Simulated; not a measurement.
# H8Na2Tm2, r2SCAN: a self-consistent calculation at fixed positions

Program: an electronic-structure code (development build), plane waves with its own PAW datasets. The cell is a known structure type with other elements put in, then strained and with its atoms displaced. It was generated, and needn't be a real material.

## Input

Lengths are in Å, energies in eV and positions fractional. Keys for the starting density, mixing and convergence are left out.

```yaml
crystal:
  lattice:
    - [3.603281, 3.310929, 0.008822]
    - [3.598753, -3.306002, -0.000736]
    - [-0.008111, -0.010429, -7.22015]
  atoms:
    - { symbol: H, position: [0.178334, 0.20594, 0.744885] }
    - { symbol: H, position: [0.828915, 0.792366, 0.247854] }
    - { symbol: H, position: [0.208137, 0.168911, 0.251705] }
    - { symbol: H, position: [0.802981, 0.828794, 0.750117] }
    - { symbol: H, position: [0.686265, 0.311223, 0.567217] }
    - { symbol: H, position: [0.306322, 0.685913, 0.074897] }
    - { symbol: H, position: [0.314773, 0.688875, 0.428029] }
    - { symbol: H, position: [0.69245, 0.305065, 0.932574] }
    - { symbol: Na, position: [0.352543, 0.646645, 0.754245] }
    - { symbol: Na, position: [0.646608, 0.344852, 0.253731] }
    - { symbol: Tm, position: [0.844053, 0.159954, 0.747595] }
    - { symbol: Tm, position: [0.152389, 0.851991, 0.249379] }
kpoints:
  mp_grid: { grid: [4, 4, 3], shift: [0.5, 0.0, 0.5] }
magnetization:
  spin_polarized: false
scf:
  occupations: { method: fermi_dirac }
  lower_state_search: standard
hamiltonian:
  pseudopotentials: { kind: paw }
  xc: r2scan
basis:
  ecutwfc: 500
```

## Result

- Free energy: -28941.6851 eV per cell, -2411.8071 eV per atom (its zero depends on the PAW datasets)
- Energy extrapolated to zero smearing: -28941.3462 eV per cell
- Valence electrons: 72
- k-points at the start of the run: 24
- Spin: not polarised

Electrons near each atom are the smooth valence density's integral over a sphere (radii in Å: H 0.66, Na 1.40, Tm 1.40). The spheres may overlap, only waves up to 11 Å⁻¹ are summed, and the values aren't ionic charges.

| Atom | Electrons |
|---|---|
| H 1 | 0.77 |
| H 2 | 0.78 |
| H 3 | 0.80 |
| H 4 | 0.77 |
| H 5 | 0.78 |
| H 6 | 0.78 |
| H 7 | 0.76 |
| H 8 | 0.77 |
| Na 9 | 8.22 |
| Na 10 | 8.23 |
| Tm 11 | 21.52 |
| Tm 12 | 21.59 |

Long-wave Fourier components of the smooth valence density, as its integral over the cell times exp(-iG·r), in electrons:

| h k l | d, Å | Re | Im |
|---|---|---|---|
| 0 0 1 | 7.220 | -0.25 | -0.08 |
| 1 0 0 | 4.876 | 12.3 | 0.17 |
| 0 1 0 | 4.869 | 12.6 | -1.06 |
| 1 0 -1 | 4.048 | 19.7 | -0.28 |
| 0 1 1 | 4.038 | 19.4 | -0.76 |
| 0 1 -1 | 4.036 | -19.6 | 1.99 |
| 1 0 1 | 4.034 | -19.7 | -0.75 |
| 0 0 2 | 3.610 | -49.9 | -0.03 |
| 1 1 0 | 3.601 | 49.6 | -0.37 |
| 1 -1 0 | 3.308 | -14.9 | -0.56 |
| 1 1 -1 | 3.225 | -0.37 | 0.13 |
| 1 1 1 | 3.220 | 0.08 | 0.06 |
| 1 -1 -1 | 3.011 | 41.8 | 1.15 |
| 1 -1 1 | 3.004 | -41.7 | -1.02 |

This state isn't known to be the ground state.
